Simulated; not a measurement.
# AuRu2, PBEsol with spin-orbit coupling: a self-consistent calculation at fixed positions

Program: an electronic-structure code (development build), plane waves with its own PAW datasets. The cell is a known structure type with other elements put in, at an estimated volume. It was generated, and needn't be a real material.

## Input

Lengths are in Å, energies in eV and positions fractional. Keys for the starting density, mixing and convergence are left out.

```yaml
crystal:
  lattice:
    - [0.0, 2.846447, 2.846447]
    - [2.846447, 0.0, 2.846447]
    - [2.846447, 2.846447, 0.0]
  atoms:
    - { symbol: Au, position: [0.0, 0.0, 0.0] }
    - { symbol: Ru, position: [0.25, 0.25, 0.25] }
    - { symbol: Ru, position: [0.75, 0.75, 0.75] }
kpoints:
  mp_grid: { grid: [6, 6, 6], shift: [0.0, 0.0, 0.0] }
magnetization:
  noncollinear: true
  spin_orbit: true
scf:
  occupations: { method: fermi_dirac }
hamiltonian:
  pseudopotentials: { kind: paw_fr }
  xc: pbesol
basis:
  ecutwfc: 420
```

## Result

- Free energy: -24675.7701 eV per cell, -8225.2567 eV per atom (its zero depends on the PAW datasets)
- Energy extrapolated to zero smearing: -24675.7179 eV per cell
- Valence electrons: 51
- k-points at the start of the run: 16
- Spin: spinor wavefunctions, with every site's spin moment under 0.01 μB

Electrons near each atom are the smooth valence density's integral over a sphere (radii in Å: Au 1.40, Ru 1.40). The spheres may overlap, only waves up to 11 Å⁻¹ are summed, and the values aren't ionic charges.

| Atom | Electrons |
|---|---|
| Au 1 | 18.76 |
| Ru 2 | 15.46 |
| Ru 3 | 15.46 |

Long-wave Fourier components of the smooth valence density, as its integral over the cell times exp(-iG·r), in electrons:

| h k l | d, Å | Re | Im |
|---|---|---|---|
| 0 0 1 | 3.287 | 12.5 | 0.00 |
| 0 1 0 | 3.287 | 12.5 | 0.00 |
| 1 0 0 | 3.287 | 12.5 | 0.00 |
| 1 1 1 | 3.287 | 12.5 | 0.00 |
| 0 1 1 | 2.846 | -7.21 | 0.00 |
| 1 0 1 | 2.846 | -7.21 | 0.00 |
| 1 1 0 | 2.846 | -7.21 | 0.00 |
| 0 1 -1 | 2.013 | 18.7 | 0.00 |
| 1 0 -1 | 2.013 | 18.7 | 0.00 |
| 1 1 2 | 2.013 | 18.7 | 0.00 |
| 1 2 1 | 2.013 | 18.7 | 0.00 |
| 1 -1 0 | 2.013 | 18.7 | 0.00 |
| 2 1 1 | 2.013 | 18.7 | 0.00 |
| 0 1 2 | 1.716 | 5.10 | 0.00 |

This state isn't known to be the ground state.
